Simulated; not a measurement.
# S8N8C8Ca4Ir, a composed functional: a self-consistent calculation at fixed positions

Program: an electronic-structure code (development build), plane waves with its own PAW datasets. The cell is a crystal's, with a point defect. It was generated, and needn't be a real material.

## Input

Lengths are in Å, energies in eV and positions fractional. Keys for the starting density, mixing and convergence are left out.

```yaml
crystal:
  lattice:
    - [4.843101, 3.305786, 8.069856]
    - [4.923037, -3.210901, -0.017096]
    - [5.119797, 3.290908, -8.090232]
  atoms:
    - { symbol: S, position: [0.201653, 0.862897, 0.522512] }
    - { symbol: S, position: [0.706683, 0.863727, 0.035316] }
    - { symbol: S, position: [0.461819, 0.261717, 0.655466] }
    - { symbol: S, position: [0.971851, 0.275151, 0.148304] }
    - { symbol: S, position: [0.288757, 0.147888, 0.971524] }
    - { symbol: S, position: [0.781462, 0.15216, 0.477682] }
    - { symbol: S, position: [0.022528, 0.738009, 0.85328] }
    - { symbol: S, position: [0.50726, 0.740422, 0.339507] }
    - { symbol: "N", position: [0.123965, 0.325146, 0.645939] }
    - { symbol: "N", position: [0.600841, 0.344793, 0.154394] }
    - { symbol: "N", position: [0.359861, 0.251399, 0.309708] }
    - { symbol: "N", position: [0.850186, 0.233496, 0.809471] }
    - { symbol: "N", position: [0.39866, 0.654006, 0.849613] }
    - { symbol: "N", position: [0.896102, 0.670448, 0.333941] }
    - { symbol: "N", position: [0.13585, 0.768069, 0.183163] }
    - { symbol: "N", position: [0.652971, 0.780571, 0.702957] }
    - { symbol: C, position: [0.171639, 0.252288, 0.787204] }
    - { symbol: C, position: [0.672294, 0.258438, 0.274346] }
    - { symbol: C, position: [0.419751, 0.036511, 0.325346] }
    - { symbol: C, position: [0.92926, 0.029525, 0.835837] }
    - { symbol: C, position: [0.314007, 0.733494, 0.705677] }
    - { symbol: C, position: [0.80438, 0.750738, 0.204277] }
    - { symbol: C, position: [0.072674, 0.976865, 0.176591] }
    - { symbol: C, position: [0.569683, 0.987048, 0.676848] }
    - { symbol: Ca, position: [0.174028, 0.383176, 0.425047] }
    - { symbol: Ca, position: [0.68198, 0.407241, 0.909391] }
    - { symbol: Ca, position: [0.328694, 0.581235, 0.079978] }
    - { symbol: Ca, position: [0.814778, 0.604403, 0.57504] }
    - { symbol: Ir, position: [0.447117, 0.180674, 0.848448] }
kpoints:
  mp_grid: { grid: [2, 4, 2], shift: [0.5, 0.0, 0.0] }
magnetization:
  spin_polarized: false
scf:
  occupations: { method: gaussian, width: 0.0121 }
  lower_state_search: "off"
hamiltonian:
  pseudopotentials: { kind: paw }
  xc: { exchange: r2scan, correlation: pbesol }
basis:
  ecutwfc: 500
```

## Result

- Free energy: -31642.7843 eV per cell, -1091.1305 eV per atom (its zero depends on the PAW datasets)
- Energy extrapolated to zero smearing: -31642.7841 eV per cell
- Valence electrons: 177
- k-points at the start of the run: 8
- Spin: not polarised

Electrons near each atom are the smooth valence density's integral over a sphere (radii in Å: S 1.32, N 1.02, C 1.06, Ca 1.40, Ir 1.40). The spheres may overlap, only waves up to 11 Å⁻¹ are summed, and the values aren't ionic charges.

| Atom | Electrons |
|---|---|
| S 1 | 5.50 |
| S 2 | 5.84 |
| S 3 | 6.48 |
| S 4 | 5.53 |
| S 5 | 5.68 |
| S 6 | 5.30 |
| S 7 | 5.56 |
| S 8 | 5.52 |
| N 9 | 5.09 |
| N 10 | 5.47 |
| N 11 | 5.27 |
| N 12 | 5.34 |
| N 13 | 4.96 |
| N 14 | 5.16 |
| N 15 | 5.23 |
| N 16 | 5.27 |
| C 17 | 4.30 |
| C 18 | 4.73 |
| C 19 | 4.54 |
| C 20 | 4.65 |
| C 21 | 4.10 |
| C 22 | 4.64 |
| C 23 | 4.52 |
| C 24 | 4.65 |
| Ca 25 | 8.32 |
| Ca 26 | 8.38 |
| Ca 27 | 8.29 |
| Ca 28 | 8.23 |
| Ir 29 | 16.51 |

Long-wave Fourier components of the smooth valence density, as the integral over the cell of the density times exp(-iG·r), in electrons:

| h k l | d, Å | Re | Im |
|---|---|---|---|
| 0 0 1 | 9.114 | 10.4 | 12.8 |
| 1 0 0 | 9.036 | -15.8 | -5.45 |
| 1 0 -1 | 8.080 | -9.82 | 10.8 |
| 0 1 1 | 5.530 | 13.6 | -0.67 |
| 1 0 1 | 5.484 | -13.4 | -12.2 |
| 1 1 0 | 5.464 | -10.8 | 11.5 |
| 0 1 0 | 5.395 | -4.79 | -15.0 |
| 1 1 1 | 4.951 | 20.3 | -1.27 |
| 1 0 -2 | 4.853 | 2.64 | 11.7 |
| 2 0 -1 | 4.817 | 14.1 | -0.03 |
| 0 0 2 | 4.557 | -14.8 | 12.0 |
| 2 0 0 | 4.518 | -6.99 | 8.03 |
| 1 -1 -1 | 4.513 | -0.29 | -5.67 |
| 1 1 -1 | 4.461 | 18.1 | 13.5 |

This state isn't known to be the ground state.
